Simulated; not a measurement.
# Fe4O10P2, a composed functional: a self-consistent calculation at fixed positions

Program: an electronic-structure code (development build), plane waves with its own PAW datasets. The cell is a crystal's, with a point defect. It was generated, and needn't be a real material.

## Input

Lengths are in Å, energies in eV and positions fractional. Keys for the starting density, mixing and convergence are left out.

```yaml
crystal:
  lattice:
    - [1.997634, 3.769964, 3.220538]
    - [1.941589, -3.701301, 3.174407]
    - [3.274959, -0.014582, -6.37088]
  atoms:
    - { symbol: Fe, position: [0.48278, 0.505276, 0.003963] }
    - { symbol: Fe, position: [0.989497, 0.99715, 0.500981] }
    - { symbol: Fe, position: [0.999669, 0.492402, 0.497463] }
    - { symbol: Fe, position: [0.000989, 0.492212, 0.001441] }
    - { symbol: O, position: [0.319985, 0.80804, 0.6043] }
    - { symbol: O, position: [0.691533, 0.191229, 0.881345] }
    - { symbol: O, position: [0.683605, 0.187518, 0.383106] }
    - { symbol: O, position: [0.321225, 0.80938, 0.130091] }
    - { symbol: O, position: [0.776627, 0.795052, 0.611658] }
    - { symbol: O, position: [0.70363, 0.729477, 0.90367] }
    - { symbol: O, position: [0.199547, 0.197997, 0.390928] }
    - { symbol: O, position: [0.302325, 0.302971, 0.108012] }
    - { symbol: P, position: [0.1153, 0.377949, 0.753448] }
    - { symbol: O, position: [0.896808, 0.609875, 0.248024] }
    - { symbol: P, position: [0.381217, 0.122336, 0.248112] }
    - { symbol: O, position: [0.615884, 0.869607, 0.748205] }
kpoints:
  mp_grid: { grid: [4, 4, 3], shift: [0.0, 0.5, 0.0] }
magnetization:
  spin_polarized: false
scf:
  occupations: { method: cold, width: 0.0783 }
  lower_state_search: "off"
hamiltonian:
  pseudopotentials: { kind: paw }
  xc: { exchange: rpbe, correlation: pbe }
basis:
  ecutwfc: 420
```

## Result

- Free energy: -25131.3712 eV per cell, -1570.7107 eV per atom (its zero depends on the PAW datasets)
- Energy extrapolated to zero smearing: -25131.3755 eV per cell
- Valence electrons: 134
- k-points at the start of the run: 24
- Spin: not polarised

Electrons near each atom are the smooth valence density's integral over a sphere (radii in Å: Fe 1.40, O 0.95, P 1.39). The spheres may overlap, only waves up to 11 Å⁻¹ are summed, and the values aren't ionic charges.

| Atom | Electrons |
|---|---|
| Fe 1 | 16.42 |
| Fe 2 | 16.23 |
| Fe 3 | 16.39 |
| Fe 4 | 16.58 |
| O 5 | 5.62 |
| O 6 | 5.58 |
| O 7 | 5.96 |
| O 8 | 5.97 |
| O 9 | 5.64 |
| O 10 | 5.61 |
| O 11 | 5.86 |
| O 12 | 5.92 |
| P 13 | 6.02 |
| O 14 | 5.65 |
| P 15 | 9.47 |
| O 16 | 5.75 |

Long-wave Fourier components of the smooth valence density, as its integral over the cell times exp(-iG·r), in electrons:

| h k l | d, Å | Re | Im |
|---|---|---|---|
| 0 0 1 | 6.130 | -0.19 | -1.49 |
| 1 0 0 | 4.918 | 19.1 | 1.95 |
| 1 0 -1 | 4.882 | -18.1 | 1.07 |
| 0 1 0 | 4.827 | -19.8 | 2.18 |
| 0 1 -1 | 4.823 | -20.2 | -3.85 |
| 1 1 -1 | 3.755 | -0.82 | 1.98 |
| 1 -1 0 | 3.735 | -1.82 | 5.71 |
| 1 0 1 | 3.262 | -38.3 | -5.11 |
| 1 0 -2 | 3.231 | 37.6 | -4.86 |
| 0 1 1 | 3.226 | -37.7 | 4.41 |
| 0 1 -2 | 3.223 | -39.0 | -4.59 |
| 1 1 0 | 3.213 | -15.3 | 0.52 |
| 1 -1 1 | 3.199 | -12.5 | 2.68 |
| 1 1 -2 | 3.191 | 13.6 | 1.00 |

This state isn't known to be the ground state.
